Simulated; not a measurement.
# SnSe4CuIrZn, PBE: a self-consistent calculation at fixed positions

Program: an electronic-structure code (development build), plane waves with its own PAW datasets. The cell is a crystal's, with a point defect. It was generated, and needn't be a real material.

## Input

Lengths are in Å, energies in eV and positions fractional. Keys for the starting density, mixing and convergence are left out.

```yaml
crystal:
  lattice:
    - [0.164713, 5.618329, -0.045243]
    - [5.511003, 0.164713, 0.055537]
    - [2.78251, 2.936611, -5.69714]
  atoms:
    - { symbol: Sn, position: [0.50171, 0.507521, 0.9909] }
    - { symbol: Se, position: [0.632386, 0.631845, 0.25861] }
    - { symbol: Se, position: [0.372334, 0.896792, 0.73634] }
    - { symbol: Se, position: [0.108571, 0.099645, 0.271892] }
    - { symbol: Se, position: [0.890994, 0.379545, 0.733794] }
    - { symbol: Cu, position: [0.741854, 0.233967, 0.505836] }
    - { symbol: Ir, position: [0.238332, 0.751919, 0.499124] }
    - { symbol: Zn, position: [0.009704, 0.996936, 0.997565] }
kpoints:
  mp_grid: { grid: [4, 4, 3], shift: [0.5, 0.0, 0.5] }
magnetization:
  spin_polarized: false
scf:
  occupations: { method: fermi_dirac }
  lower_state_search: "off"
hamiltonian:
  pseudopotentials: { kind: paw }
  xc: pbe
basis:
  ecutwfc: 420
```

## Result

- Free energy: -49780.1853 eV per cell, -6222.5232 eV per atom (its zero depends on the PAW datasets)
- Energy extrapolated to zero smearing: -49780.1148 eV per cell
- Valence electrons: 126
- k-points at the start of the run: 24
- Spin: not polarised

Electrons near each atom are the smooth valence density's integral over a sphere (radii in Å: Sn 1.40, Se 1.40, Cu 1.40, Ir 1.40, Zn 1.40). The spheres may overlap, only waves up to 11 Å⁻¹ are summed, and the values aren't ionic charges.

| Atom | Electrons |
|---|---|
| Sn 1 | 12.40 |
| Se 2 | 15.24 |
| Se 3 | 15.31 |
| Se 4 | 15.37 |
| Se 5 | 15.31 |
| Cu 6 | 18.72 |
| Ir 7 | 16.20 |
| Zn 8 | 11.49 |

Long-wave Fourier components of the smooth valence density, as its integral over the cell times exp(-iG·r), in electrons:

| h k l | d, Å | Re | Im |
|---|---|---|---|
| 0 0 1 | 5.701 | -15.1 | 1.40 |
| 1 0 1 | 5.068 | -0.13 | -3.84 |
| 1 0 0 | 5.001 | 1.84 | 3.01 |
| 0 1 0 | 4.996 | 3.92 | -1.45 |
| 0 1 1 | 4.917 | 0.36 | 3.47 |
| 1 1 1 | 4.051 | -8.79 | -3.52 |
| 1 -1 0 | 3.817 | -8.87 | -2.39 |
| 1 1 0 | 3.307 | 42.6 | -43.3 |
| 1 1 2 | 3.297 | 44.4 | 48.1 |
| 1 -1 1 | 3.210 | 43.0 | -44.8 |
| 1 0 2 | 3.171 | 0.89 | 4.01 |
| 0 1 -1 | 3.158 | -5.41 | 6.47 |
| 1 -1 -1 | 3.135 | 41.9 | 44.0 |
| 1 0 -1 | 3.122 | -2.37 | -3.84 |

This state isn't known to be the ground state.
